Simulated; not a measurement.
# Ti2Cl4, r2SCAN +U: a self-consistent calculation at fixed positions

Program: an electronic-structure code (development build), plane waves with its own PAW datasets. The cell is a known structure type with other elements put in, at an estimated volume. It was generated, and needn't be a real material.

## Input

Lengths are in Å, energies in eV and positions fractional. Keys for the starting density, mixing and convergence are left out.

```yaml
crystal:
  lattice:
    - [5.95195174, 0.0, 0.0]
    - [0.0, 5.95195174, 0.0]
    - [0.0, 0.0, 3.91252545]
  atoms:
    - { symbol: Ti, position: [0.0, 0.0, 0.0], spin: 2.0 }
    - { symbol: Ti, position: [0.5, 0.5, 0.5], spin: 2.0 }
    - { symbol: Cl, position: [0.304, 0.304, 0.0] }
    - { symbol: Cl, position: [0.696, 0.696, 0.0] }
    - { symbol: Cl, position: [0.804, 0.196, 0.5] }
    - { symbol: Cl, position: [0.196, 0.804, 0.5] }
kpoints:
  mp_grid: { grid: [3, 3, 5], shift: [0.5, 0.5, 0.0] }
magnetization:
  spin_polarized: true
scf:
  occupations: { method: fermi_dirac, width: 0.0503 }
hamiltonian:
  pseudopotentials: { kind: paw }
  xc: r2scan
  hubbard:
    projectors: all-electron-ortho-atomic
    sites: [{ species: Ti, l: d, u_eff: 3.95 }]
basis:
  ecutwfc: 500
```

## Result

- Free energy: -9350.9985 eV per cell, -1558.4997 eV per atom (its zero depends on the PAW datasets)
- Energy extrapolated to zero smearing: -9350.9985 eV per cell
- Valence electrons: 52
- k-points at the start of the run: 9
- Spin: collinear
- Total spin moment of the cell: about 4.0 μB

Electrons near each atom are the smooth valence density's integral over a sphere (radii in Å: Ti 1.40, Cl 1.28). The spheres may overlap, only waves up to 11 Å⁻¹ are summed, and the values aren't ionic charges. The spin moments are the program's own, from other spheres that don't overlap.

| Atom | Electrons | Spin moment, μB |
|---|---|---|
| Ti 1 | 10.64 | 1.61 |
| Ti 2 | 10.64 | 1.61 |
| Cl 3 | 6.33 | 0.00 |
| Cl 4 | 6.33 | 0.00 |
| Cl 5 | 6.33 | 0.00 |
| Cl 6 | 6.33 | 0.00 |

Long-wave Fourier components of the smooth valence density, as its integral over the cell times exp(-iG·r), in electrons:

| h k l | d, Å | Re | Im |
|---|---|---|---|
| 1 1 0 | 4.209 | 20.0 | 0.00 |
| 1 -1 0 | 4.209 | 20.0 | 0.00 |
| 0 1 1 | 3.269 | 10.1 | 0.00 |
| 0 1 -1 | 3.269 | 10.1 | 0.00 |
| 1 0 1 | 3.269 | 10.1 | 0.00 |
| 1 0 -1 | 3.269 | 10.1 | 0.00 |
| 0 2 0 | 2.976 | 3.76 | 0.00 |
| 2 0 0 | 2.976 | 3.76 | 0.00 |
| 1 1 1 | 2.866 | -11.7 | 0.00 |
| 1 1 -1 | 2.866 | -11.7 | 0.00 |
| 1 -1 1 | 2.866 | 11.7 | 0.00 |
| 1 -1 -1 | 2.866 | 11.7 | 0.00 |
| 1 2 0 | 2.662 | 6.92 | 0.00 |
| 1 -2 0 | 2.662 | -6.92 | 0.00 |

This state isn't known to be the ground state.
